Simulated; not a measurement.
# K4HgP2, Hartree-Fock: a self-consistent calculation at fixed positions

Program: an electronic-structure code (development build), plane waves with its own PAW datasets. The cell is a known structure type with other elements put in, at an estimated volume. It was generated, and needn't be a real material.

## Input

Lengths are in Å, energies in eV and positions fractional. Keys for the starting density, mixing and convergence are left out.

```yaml
crystal:
  lattice:
    - [5.622051, 0.0, 0.0]
    - [-2.811025, 4.868844, 0.0]
    - [0.0, -3.245892, 9.522382]
  atoms:
    - { symbol: K, position: [0.2075, 0.415, 0.6225] }
    - { symbol: K, position: [0.7925, 0.585, 0.3775] }
    - { symbol: Hg, position: [0.0, 0.0, 0.0] }
    - { symbol: P, position: [0.0933, 0.1866, 0.2799] }
    - { symbol: P, position: [0.9067, 0.8134, 0.7201] }
    - { symbol: K, position: [0.4019, 0.8038, 0.2057] }
    - { symbol: K, position: [0.5981, 0.1962, 0.7943] }
kpoints:
  mp_grid: { grid: [3, 3, 1], shift: [0, 0, 0] }
magnetization:
  spin_polarized: false
scf:
  occupations: { method: cold, width: 0.0171 }
hamiltonian:
  pseudopotentials: { kind: paw }
  xc: hf
basis:
  ecutwfc: 420
```

## Result

The hybrid ran on the mesh above. Its free energy and density were then corrected to a 4×4×2 mesh, by adding the change that a PBE run showed between the two meshes.

- Free energy: -21256.6108 eV per cell, -3036.6587 eV per atom (its zero depends on the PAW datasets)
- Valence electrons: 66
- k-points at the start of the run: 4
- Spin: not polarised

Electrons near each atom are the smooth valence density's integral over a sphere (radii in Å: K 1.40, Hg 1.40, P 1.39). The spheres may overlap, only waves up to 11 Å⁻¹ are summed, and the values aren't ionic charges.

| Atom | Electrons |
|---|---|
| K 1 | 7.84 |
| K 2 | 7.84 |
| Hg 3 | 18.52 |
| P 4 | 4.30 |
| P 5 | 4.30 |
| K 6 | 7.84 |
| K 7 | 7.84 |

Long-wave Fourier components of the smooth valence density, as its integral over the cell times exp(-iG·r), in electrons:

| h k l | d, Å | Re | Im |
|---|---|---|---|
| 0 0 1 | 9.522 | 9.76 | 0.00 |
| 0 1 -1 | 4.800 | 15.1 | 0.00 |
| 1 -1 0 | 4.800 | 15.1 | 0.00 |
| 1 0 0 | 4.800 | 15.1 | 0.00 |
| 0 0 2 | 4.761 | -2.09 | 0.00 |
| 0 1 0 | 4.609 | 11.8 | 0.00 |
| 1 0 -1 | 4.609 | 11.8 | 0.00 |
| 1 -1 1 | 4.609 | 11.8 | 0.00 |
| 0 1 -2 | 4.023 | 7.15 | 0.00 |
| 1 -1 -1 | 4.023 | 7.17 | 0.00 |
| 1 0 1 | 4.023 | 7.17 | 0.00 |
| 0 1 1 | 3.706 | 32.6 | 0.00 |
| 1 0 -2 | 3.706 | 32.6 | 0.00 |
| 1 -1 2 | 3.706 | 32.6 | 0.00 |

This state isn't known to be the ground state.
